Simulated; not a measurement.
# Si2Al3, a composed functional: a self-consistent calculation at fixed positions

Program: an electronic-structure code (development build), plane waves with its own PAW datasets. The cell is a known structure type with other elements put in, then strained and with its atoms displaced. It was generated, and needn't be a real material.

## Input

Lengths are in Å, energies in eV and positions fractional. Keys for the starting density, mixing and convergence are left out.

```yaml
crystal:
  lattice:
    - [0.0842, -0.064703, 3.704905]
    - [3.953937, -2.651764, 1.988102]
    - [3.84183, 2.610144, -1.80906]
  atoms:
    - { symbol: Si, position: [0.795782, 0.733273, 0.306451] }
    - { symbol: Si, position: [0.202643, 0.355928, 0.720657] }
    - { symbol: Al, position: [0.463647, 0.723296, 0.619714] }
    - { symbol: Al, position: [0.62027, 0.2416, 0.308667] }
    - { symbol: Al, position: [0.004845, 0.006004, 0.955323] }
kpoints:
  mp_grid: { grid: [4, 3, 3], shift: [0, 0, 0] }
magnetization:
  spin_polarized: false
scf:
  occupations: { method: fermi_dirac, width: 0.053 }
hamiltonian:
  pseudopotentials: { kind: paw }
  xc: { exchange: pbe, correlation: pbe, exx: { coeff: 0.349 } }
basis:
  ecutwfc: 420
```

## Result

The hybrid ran on the mesh above. Its free energy and density were then corrected to a 6×4×4 mesh, by adding the change that a PBE run showed between the two meshes.

- Free energy: -2884.9959 eV per cell, -576.9992 eV per atom (its zero depends on the PAW datasets)
- Valence electrons: 17
- k-points at the start of the run: 19
- Spin: not polarised

Electrons near each atom are the smooth valence density's integral over a sphere (radii in Å: Si 1.40, Al 1.40). The spheres may overlap, only waves up to 11 Å⁻¹ are summed, and the values aren't ionic charges.

| Atom | Electrons |
|---|---|
| Si 1 | 4.08 |
| Si 2 | 3.99 |
| Al 3 | 2.47 |
| Al 4 | 2.17 |
| Al 5 | 2.44 |

Long-wave Fourier components of the smooth valence density, as its integral over the cell times exp(-iG·r), in electrons:

| h k l | d, Å | Re | Im |
|---|---|---|---|
| 0 1 0 | 4.341 | -0.36 | 0.41 |
| 0 0 1 | 4.303 | -1.34 | 0.16 |
| 0 1 1 | 3.895 | 3.02 | -1.76 |
| 1 1 0 | 3.403 | -1.26 | 0.63 |
| 1 0 -1 | 3.285 | -1.98 | -0.57 |
| 1 1 -1 | 3.065 | 0.37 | 0.03 |
| 1 0 0 | 2.965 | 0.34 | 0.24 |
| 0 1 -1 | 2.597 | -0.58 | 0.08 |
| 1 2 0 | 2.461 | 0.67 | -0.24 |
| 1 1 1 | 2.395 | 0.22 | -0.05 |
| 1 0 -2 | 2.359 | 0.27 | 0.01 |
| 0 2 1 | 2.331 | -0.20 | 0.28 |
| 1 -1 -1 | 2.325 | 0.19 | 0.11 |
| 0 1 2 | 2.314 | -0.18 | 0.16 |

This state isn't known to be the ground state.
